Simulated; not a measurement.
# PdO2H4Cl3, a composed functional: a self-consistent calculation at fixed positions

Program: an electronic-structure code (development build), plane waves with its own PAW datasets. The system is an isolated atom, molecule or cluster in a periodic box.

## Input

Lengths are in Å, energies in eV and positions fractional. Keys for the starting density, mixing and convergence are left out.

```yaml
crystal:
  lattice:
    - [12.640578, 0.0, 0.0]
    - [0.0, 13.291846, 0.0]
    - [0.0, 0.0, 12.833803]
  atoms:
    - { symbol: Pd, position: [0.525909983, 0.497776699, 0.494102958] }
    - { symbol: O, position: [0.422291249, 0.603182229, 0.519228351] }
    - { symbol: H, position: [0.43657234, 0.672710714, 0.554690328] }
    - { symbol: H, position: [0.344151889, 0.604263242, 0.508939325] }
    - { symbol: O, position: [0.557719118, 0.395823156, 0.605492602] }
    - { symbol: H, position: [0.606305309, 0.401149065, 0.661029649] }
    - { symbol: H, position: [0.51935956, 0.327289286, 0.608468947] }
    - { symbol: Cl, position: [0.617751603, 0.496272139, 0.338970351] }
    - { symbol: Cl, position: [0.655848111, 0.600521584, 0.5730581] }
    - { symbol: Cl, position: [0.394989268, 0.400739648, 0.420903173] }
kpoints:
  mp_grid: { grid: [1, 1, 1], shift: [0, 0, 0] }
magnetization:
  spin_polarized: false
scf:
  occupations: { method: fermi_dirac }
hamiltonian:
  pseudopotentials: { kind: paw }
  xc: { exchange: pbe, correlation: pbe, exx: { coeff: 0.334 } }
basis:
  ecutwfc: 420
```

## Result

- Free energy: -11414.4258 eV per cell, -1141.4426 eV per atom (its zero depends on the PAW datasets)
- Valence electrons: 55
- k-points at the start of the run: 1
- Spin: not polarised

Electrons near each atom are the smooth valence density's integral over a sphere (radii in Å: Pd 1.40, O 0.95, H 0.66, Cl 1.28). The spheres may overlap, only waves up to 11 Å⁻¹ are summed, and the values aren't ionic charges.

| Atom | Electrons |
|---|---|
| Pd 1 | 17.52 |
| O 2 | 5.98 |
| H 3 | 0.85 |
| H 4 | 0.96 |
| O 5 | 6.02 |
| H 6 | 1.10 |
| H 7 | 0.88 |
| Cl 8 | 6.14 |
| Cl 9 | 6.18 |
| Cl 10 | 6.21 |

Long-wave Fourier components of the smooth valence density, as its integral over the cell times exp(-iG·r), in electrons:

| h k l | d, Å | Re | Im |
|---|---|---|---|
| 0 1 0 | 13.292 | -47.2 | -0.36 |
| 0 0 1 | 12.834 | -46.6 | -0.90 |
| 1 0 0 | 12.641 | -45.1 | 7.96 |
| 0 1 1 | 9.233 | 38.6 | 1.29 |
| 0 1 -1 | 9.233 | 41.4 | -2.88 |
| 1 1 0 | 9.160 | 37.3 | -6.06 |
| 1 -1 0 | 9.160 | 40.6 | -9.17 |
| 1 0 1 | 9.006 | 36.9 | -4.46 |
| 1 0 -1 | 9.006 | 40.5 | -5.26 |
| 1 1 1 | 7.456 | -31.1 | 3.95 |
| 1 1 -1 | 7.456 | -33.2 | 4.83 |
| 1 -1 1 | 7.456 | -34.5 | 2.87 |
| 1 -1 -1 | 7.456 | -35.3 | 7.46 |
| 0 2 0 | 6.646 | 28.9 | 0.71 |

This state isn't known to be the ground state.
